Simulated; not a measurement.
# S4Au2Mo2, LDA: a self-consistent calculation at fixed positions

Program: an electronic-structure code (development build), plane waves with its own PAW datasets. The cell is a known structure type with other elements put in, then strained and with its atoms displaced. It was generated, and needn't be a real material.

## Input

Lengths are in Å, energies in eV and positions fractional. Keys for the starting density, mixing and convergence are left out.

```yaml
crystal:
  lattice:
    - [1.672847, 2.873363, 0.024339]
    - [-1.48306, 2.76379, -0.11194]
    - [0.636355, -0.236166, 15.317682]
  atoms:
    - { symbol: S, position: [0.003633, 0.977335, 0.157244] }
    - { symbol: S, position: [0.003311, 0.002921, 0.663808] }
    - { symbol: S, position: [0.941128, 0.023895, 0.348383] }
    - { symbol: S, position: [0.995656, 0.007708, 0.840879] }
    - { symbol: Au, position: [0.95169, 0.00189, 0.503524] }
    - { symbol: Au, position: [0.967259, 0.028572, 0.008108] }
    - { symbol: Mo, position: [0.290778, 0.332405, 0.245168], spin: 2, spin_axis: [-0.8316, -0.31162, 0.45971] }
    - { symbol: Mo, position: [0.682132, 0.659952, 0.750016], spin: 2, spin_axis: [-0.87246, 0.48192, -0.08104] }
kpoints:
  mp_grid: { grid: [6, 7, 2], shift: [0.5, 0.0, 0.0] }
magnetization:
  noncollinear: true
  spin_orbit: false
scf:
  occupations: { method: fermi_dirac }
hamiltonian:
  pseudopotentials: { kind: paw }
  xc: lda
basis:
  ecutwfc: 420
```

## Result

- Free energy: -38896.7580 eV per cell, -4862.0948 eV per atom (its zero depends on the PAW datasets)
- Energy extrapolated to zero smearing: -38896.7115 eV per cell
- Valence electrons: 90
- k-points at the start of the run: 42
- Spin: spinor wavefunctions, with every site's spin moment under 0.01 μB

Electrons near each atom are the smooth valence density's integral over a sphere (radii in Å: S 1.32, Au 1.40, Mo 1.40). The spheres may overlap, only waves up to 11 Å⁻¹ are summed, and the values aren't ionic charges.

| Atom | Electrons |
|---|---|
| S 1 | 5.91 |
| S 2 | 5.92 |
| S 3 | 5.57 |
| S 4 | 5.71 |
| Au 5 | 17.79 |
| Au 6 | 17.81 |
| Mo 7 | 13.22 |
| Mo 8 | 13.52 |

Long-wave Fourier components of the smooth valence density, as its integral over the cell times exp(-iG·r), in electrons:

| h k l | d, Å | Re | Im |
|---|---|---|---|
| 0 0 1 | 15.269 | 0.37 | -0.25 |
| 0 0 2 | 7.635 | 1.37 | -3.05 |
| 0 0 3 | 5.090 | -1.23 | -2.58 |
| 0 0 4 | 3.817 | 37.0 | -2.28 |
| 0 0 5 | 3.054 | 1.00 | -1.28 |
| 1 0 0 | 2.829 | 25.7 | 5.98 |
| 1 1 0 | 2.812 | 21.5 | 3.04 |
| 1 0 1 | 2.812 | -12.7 | -2.93 |
| 1 1 -1 | 2.783 | -11.4 | -3.84 |
| 1 0 -1 | 2.752 | 12.9 | -0.46 |
| 1 1 1 | 2.748 | 11.8 | -1.73 |
| 1 0 2 | 2.706 | 20.6 | 3.95 |
| 1 1 -2 | 2.670 | 25.3 | 5.20 |
| 0 1 -1 | 2.666 | 11.3 | -1.16 |

This state isn't known to be the ground state.
